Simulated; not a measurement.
# Si2Dy2Al3, PBE: a self-consistent calculation at fixed positions

Program: an electronic-structure code (development build), plane waves with its own PAW datasets. The cell is strained, with displaced atoms. It was generated, and needn't be a real material.

## Input

Lengths are in Å, energies in eV and positions fractional. Keys for the starting density, mixing and convergence are left out.

```yaml
crystal:
  lattice:
    - [0.011888, 3.902569, 0.001774]
    - [4.900858, -1.936315, -0.016927]
    - [1.239413, 0.000874, -6.291669]
  atoms:
    - { symbol: Si, position: [0.094297, 0.185732, 0.358551] }
    - { symbol: Si, position: [0.908978, 0.817054, 0.639363] }
    - { symbol: Dy, position: [0.622502, 0.243395, 0.673894] }
    - { symbol: Dy, position: [0.382197, 0.769206, 0.320024] }
    - { symbol: Al, position: [0.996671, 0.991427, 0.003985] }
    - { symbol: Al, position: [0.305206, 0.614396, 0.861187] }
    - { symbol: Al, position: [0.691195, 0.380127, 0.137958] }
kpoints:
  mp_grid: { grid: [5, 4, 3], shift: [0.0, 0.5, 0.0] }
magnetization:
  spin_polarized: false
scf:
  occupations: { method: fermi_dirac }
  lower_state_search: "off"
hamiltonian:
  pseudopotentials: { kind: paw }
  xc: pbe
basis:
  ecutwfc: 420
```

## Result

- Free energy: -24090.8630 eV per cell, -3441.5519 eV per atom (its zero depends on the PAW datasets)
- Energy extrapolated to zero smearing: -24090.1392 eV per cell
- Valence electrons: 57
- k-points at the start of the run: 30
- Spin: not polarised

Electrons near each atom are the smooth valence density's integral over a sphere (radii in Å: Si 1.40, Dy 1.40, Al 1.40). The spheres may overlap, only waves up to 11 Å⁻¹ are summed, and the values aren't ionic charges.

| Atom | Electrons |
|---|---|
| Si 1 | 3.76 |
| Si 2 | 3.74 |
| Dy 3 | 18.13 |
| Dy 4 | 18.15 |
| Al 5 | 2.22 |
| Al 6 | 2.27 |
| Al 7 | 2.29 |

Long-wave Fourier components of the smooth valence density, as its integral over the cell times exp(-iG·r), in electrons:

| h k l | d, Å | Re | Im |
|---|---|---|---|
| 0 0 1 | 6.288 | -14.7 | -0.38 |
| 0 1 0 | 4.811 | 3.88 | -0.07 |
| 0 1 1 | 4.245 | 21.1 | -0.56 |
| 1 0 0 | 3.624 | -17.7 | 0.29 |
| 1 -1 0 | 3.609 | -18.1 | -0.56 |
| 0 1 -1 | 3.503 | -23.7 | 1.60 |
| 1 0 1 | 3.244 | -9.03 | -0.01 |
| 1 -1 -1 | 3.236 | -8.51 | -0.03 |
| 0 0 2 | 3.144 | -16.0 | -0.66 |
| 1 0 -1 | 3.045 | 23.2 | -0.79 |
| 1 -1 1 | 3.034 | 22.9 | 1.01 |
| 0 1 2 | 2.906 | -19.1 | 0.03 |
| 1 1 0 | 2.485 | 13.6 | -0.71 |
| 1 -2 0 | 2.470 | 13.2 | 0.82 |

This state isn't known to be the ground state.
